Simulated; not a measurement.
# CaS2, a composed functional: a self-consistent calculation at fixed positions

Program: an electronic-structure code (development build), plane waves with its own PAW datasets. The cell is a known structure type with other elements put in, at an estimated volume. It was generated, and needn't be a real material.

## Input

Lengths are in Å, energies in eV and positions fractional. Keys for the starting density, mixing and convergence are left out.

```yaml
crystal:
  lattice:
    - [0.0, 3.109518, 3.109518]
    - [3.109518, 0.0, 3.109518]
    - [3.109518, 3.109518, 0.0]
  atoms:
    - { symbol: Ca, position: [0.5, 0.5, 0.5] }
    - { symbol: S, position: [0.25, 0.25, 0.25] }
    - { symbol: S, position: [0.75, 0.75, 0.75] }
kpoints:
  mp_grid: { grid: [5, 5, 5], shift: [0.0, 0.0, 0.0] }
magnetization:
  spin_polarized: false
scf:
  occupations: { method: fermi_dirac }
  lower_state_search: "off"
hamiltonian:
  pseudopotentials: { kind: paw }
  xc: { exchange: { rpw86: 0.22, pbe: 0.78 }, correlation: vwn5 }
basis:
  ecutwfc: 420
```

## Result

- Free energy: -3688.7077 eV per cell, -1229.5692 eV per atom (its zero depends on the PAW datasets)
- Energy extrapolated to zero smearing: -3688.6565 eV per cell
- Valence electrons: 22
- k-points at the start of the run: 10
- Spin: not polarised

Electrons near each atom are the smooth valence density's integral over a sphere (radii in Å: Ca 1.40, S 1.32). The spheres may overlap, only waves up to 11 Å⁻¹ are summed, and the values aren't ionic charges.

| Atom | Electrons |
|---|---|
| Ca 1 | 8.73 |
| S 2 | 5.27 |
| S 3 | 5.27 |

Long-wave Fourier components of the smooth valence density, as its integral over the cell times exp(-iG·r), in electrons:

| h k l | d, Å | Re | Im |
|---|---|---|---|
| 0 1 0 | 3.591 | -6.47 | 0.00 |
| 1 0 0 | 3.591 | -6.47 | 0.00 |
| 0 0 1 | 3.591 | -6.47 | 0.00 |
| 1 1 1 | 3.591 | -6.47 | 0.00 |
| 0 1 1 | 3.110 | 0.18 | 0.00 |
| 1 0 1 | 3.110 | 0.18 | 0.00 |
| 1 1 0 | 3.110 | 0.18 | 0.00 |
| 1 -1 0 | 2.199 | 6.57 | 0.00 |
| 0 1 -1 | 2.199 | 6.57 | 0.00 |
| 1 0 -1 | 2.199 | 6.57 | 0.00 |
| 1 2 1 | 2.199 | 6.57 | 0.00 |
| 2 1 1 | 2.199 | 6.57 | 0.00 |
| 1 1 2 | 2.199 | 6.57 | 0.00 |
| 0 2 1 | 1.875 | -3.23 | 0.00 |

This state isn't known to be the ground state.
